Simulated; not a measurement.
# Fe2Se2, r2SCAN +U: a self-consistent calculation at fixed positions

Program: an electronic-structure code (development build), plane waves with its own PAW datasets. The cell is a known structure type with other elements put in, at an estimated volume. It was generated, and needn't be a real material.

## Input

Lengths are in Å, energies in eV and positions fractional. Keys for the starting density, mixing and convergence are left out.

```yaml
crystal:
  lattice:
    - [0.0, 2.701273, 2.701273]
    - [2.701273, 0.0, 2.701273]
    - [5.402546, 5.402546, 0.0]
  atoms:
    - { symbol: Fe, position: [0.0, 0.0, 0.0], spin: 4.0 }
    - { symbol: Fe, position: [0.0, 0.0, 0.5], spin: 4.0 }
    - { symbol: Se, position: [0.5, 0.5, 0.25] }
    - { symbol: Se, position: [0.5, 0.5, 0.75] }
kpoints:
  mp_grid: { grid: [6, 6, 3], shift: [0.0, 0.0, 0.0] }
magnetization:
  spin_polarized: true
scf:
  occupations: { method: fermi_dirac }
hamiltonian:
  pseudopotentials: { kind: paw }
  xc: r2scan
  hubbard:
    projectors: all-electron-ortho-atomic
    sites: [{ species: Fe, l: d, u_eff: 1.08 }]
basis:
  ecutwfc: 500
```

## Result

- Free energy: -19928.2196 eV per cell, -4982.0549 eV per atom (its zero depends on the PAW datasets)
- Energy extrapolated to zero smearing: -19928.2191 eV per cell
- Valence electrons: 64
- k-points at the start of the run: 56 (the crystal's symmetry wasn't imposed)
- Spin: collinear
- Total spin moment of the cell: about 0.0 μB

Electrons near each atom are the smooth valence density's integral over a sphere (radii in Å: Fe 1.40, Se 1.40). The spheres may overlap, only waves up to 11 Å⁻¹ are summed, and the values aren't ionic charges. The spin moments are the program's own, from other spheres that don't overlap.

| Atom | Electrons | Spin moment, μB |
|---|---|---|
| Fe 1 | 15.00 | -3.48 |
| Fe 2 | 15.00 | 3.48 |
| Se 3 | 15.19 | 0.00 |
| Se 4 | 15.19 | 0.00 |

Long-wave Fourier components of the smooth valence density, as the integral over the cell of the density times exp(-iG·r), in electrons:

| h k l | d, Å | Re | Im |
|---|---|---|---|
| 0 1 1 | 3.258 | -0.08 | 0.00 |
| 1 0 1 | 3.258 | 0.08 | 0.00 |
| 0 0 2 | 3.119 | 0.62 | 0.00 |
| 0 1 0 | 3.119 | 0.68 | 0.00 |
| 1 0 0 | 3.119 | 0.68 | 0.00 |
| 1 1 2 | 3.119 | 0.75 | 0.00 |
| 0 1 2 | 2.701 | 41.5 | 0.00 |
| 1 0 2 | 2.701 | 41.5 | 0.00 |
| 1 1 0 | 2.701 | 41.5 | 0.00 |
| 0 1 -1 | 2.479 | -0.08 | 0.00 |
| 1 0 -1 | 2.479 | 0.08 | 0.00 |
| 0 1 3 | 2.079 | -0.12 | 0.00 |
| 1 0 3 | 2.079 | 0.11 | 0.00 |
| 0 1 -2 | 1.910 | 30.8 | 0.00 |

This state isn't known to be the ground state.
